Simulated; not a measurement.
# Re2, a composed functional: a self-consistent calculation at fixed positions

Program: an electronic-structure code (development build), plane waves with its own PAW datasets. The cell matches entry 2104028 of the Crystallography Open Database, at 1.011 times its volume per atom.

## Input

Lengths are in Å, energies in eV and positions fractional. Keys for the starting density, mixing and convergence are left out.

```yaml
crystal:
  lattice:
    - [2.61266666, 0.0, 0.0]
    - [-1.30633333, 2.26263818, 0.0]
    - [0.0, 0.0, 4.17761675]
  atoms:
    - { symbol: Re, position: [0.33333, 0.66667, 0.25] }
    - { symbol: Re, position: [0.66666, 0.33333, 0.75] }
kpoints:
  mp_grid: { grid: [8, 8, 4], shift: [0.0, 0.0, 0.0] }
magnetization:
  spin_polarized: false
scf:
  occupations: { method: fermi_dirac, width: 0.0599 }
  lower_state_search: "off"
hamiltonian:
  pseudopotentials: { kind: paw }
  xc:
    exchange: { pbe: { weight: 1.0, kappa: 1.27, mu: 0.1563 } }
    correlation: pbe
basis:
  ecutwfc: 420
```

## Result

- Free energy: -21555.5629 eV per cell, -10777.7814 eV per atom (its zero depends on the PAW datasets)
- Energy extrapolated to zero smearing: -21555.5488 eV per cell
- Valence electrons: 30
- k-points at the start of the run: 30
- Spin: not polarised

Electrons near each atom are the smooth valence density's integral over a sphere (radii in Å: Re 1.40). The spheres may overlap, only waves up to 11 Å⁻¹ are summed, and the values aren't ionic charges.

| Atom | Electrons |
|---|---|
| Re 1 | 14.72 |
| Re 2 | 14.72 |

Long-wave Fourier components of the smooth valence density, as its integral over the cell times exp(-iG·r), in electrons:

| h k l | d, Å | Re | Im |
|---|---|---|---|
| 0 1 0 | 2.263 | -5.66 | 0.00 |
| 1 0 0 | 2.263 | -5.66 | 0.00 |
| 1 -1 0 | 2.263 | -5.66 | 0.00 |
| 0 0 2 | 2.089 | -9.82 | 0.00 |
| 0 1 1 | 1.990 | 7.76 | 0.00 |
| 0 1 -1 | 1.990 | -7.76 | 0.00 |
| 1 0 1 | 1.990 | -7.76 | 0.00 |
| 1 0 -1 | 1.990 | 7.76 | 0.00 |
| 1 -1 1 | 1.990 | 7.76 | 0.00 |
| 1 -1 -1 | 1.990 | -7.76 | 0.00 |
| 0 1 2 | 1.535 | 2.41 | 0.00 |
| 0 1 -2 | 1.535 | 2.41 | 0.00 |
| 1 0 2 | 1.535 | 2.41 | 0.00 |
| 1 0 -2 | 1.535 | 2.41 | 0.00 |

This state isn't known to be the ground state.
